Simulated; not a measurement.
# Ca2Be2Sn2H2, a composed functional: a self-consistent calculation at fixed positions

Program: an electronic-structure code (development build), plane waves with its own PAW datasets. The cell is a known structure type with other elements put in, at an estimated volume. It was generated, and needn't be a real material.

## Input

Lengths are in Å, energies in eV and positions fractional. Keys for the starting density, mixing and convergence are left out.

```yaml
crystal:
  lattice:
    - [4.121337, 0.0, 0.0]
    - [0.0, 4.121337, 0.0]
    - [0.0, 0.0, 7.992981]
  atoms:
    - { symbol: Ca, position: [0.25, 0.25, 0.1507] }
    - { symbol: Ca, position: [0.75, 0.75, 0.8493] }
    - { symbol: Be, position: [0.75, 0.25, 0.5] }
    - { symbol: Be, position: [0.25, 0.75, 0.5] }
    - { symbol: Sn, position: [0.25, 0.25, 0.6605] }
    - { symbol: Sn, position: [0.75, 0.75, 0.3395] }
    - { symbol: H, position: [0.75, 0.25, 0.0] }
    - { symbol: H, position: [0.25, 0.75, 0.0] }
kpoints:
  mp_grid: { grid: [5, 5, 3], shift: [0.5, 0.5, 0.5] }
magnetization:
  spin_polarized: false
scf:
  occupations: { method: fermi_dirac }
  lower_state_search: "off"
hamiltonian:
  pseudopotentials: { kind: paw }
  xc: { exchange: r2scan, correlation: pbesol }
basis:
  ecutwfc: 500
```

## Result

- Free energy: -15967.7564 eV per cell, -1995.9696 eV per atom (its zero depends on the PAW datasets)
- Energy extrapolated to zero smearing: -15967.7117 eV per cell
- Valence electrons: 54
- k-points at the start of the run: 12
- Spin: not polarised

Electrons near each atom are the smooth valence density's integral over a sphere (radii in Å: Ca 1.40, Be 1.31, Sn 1.40, H 0.66). The spheres may overlap, only waves up to 11 Å⁻¹ are summed, and the values aren't ionic charges.

| Atom | Electrons |
|---|---|
| Ca 1 | 8.39 |
| Ca 2 | 8.39 |
| Be 3 | 1.96 |
| Be 4 | 1.96 |
| Sn 5 | 12.51 |
| Sn 6 | 12.51 |
| H 7 | 0.65 |
| H 8 | 0.65 |

Long-wave Fourier components of the smooth valence density, as its integral over the cell times exp(-iG·r), in electrons:

| h k l | d, Å | Re | Im |
|---|---|---|---|
| 0 0 1 | 7.993 | -4.57 | 0.00 |
| 0 0 2 | 3.997 | -9.25 | 0.00 |
| 0 1 1 | 3.663 | 5.72 | 0.00 |
| 0 1 -1 | 3.663 | -5.72 | 0.00 |
| 1 0 1 | 3.663 | 5.72 | 0.00 |
| 1 0 -1 | 3.663 | -5.72 | 0.00 |
| 1 1 0 | 2.914 | -24.2 | 0.00 |
| 1 -1 0 | 2.914 | 24.2 | 0.00 |
| 0 1 2 | 2.869 | -24.4 | 0.00 |
| 0 1 -2 | 2.869 | 24.4 | 0.00 |
| 1 0 2 | 2.869 | -24.4 | 0.00 |
| 1 0 -2 | 2.869 | 24.4 | 0.00 |
| 1 1 1 | 2.738 | 2.60 | 0.00 |
| 1 1 -1 | 2.738 | 2.60 | 0.00 |

This state isn't known to be the ground state.
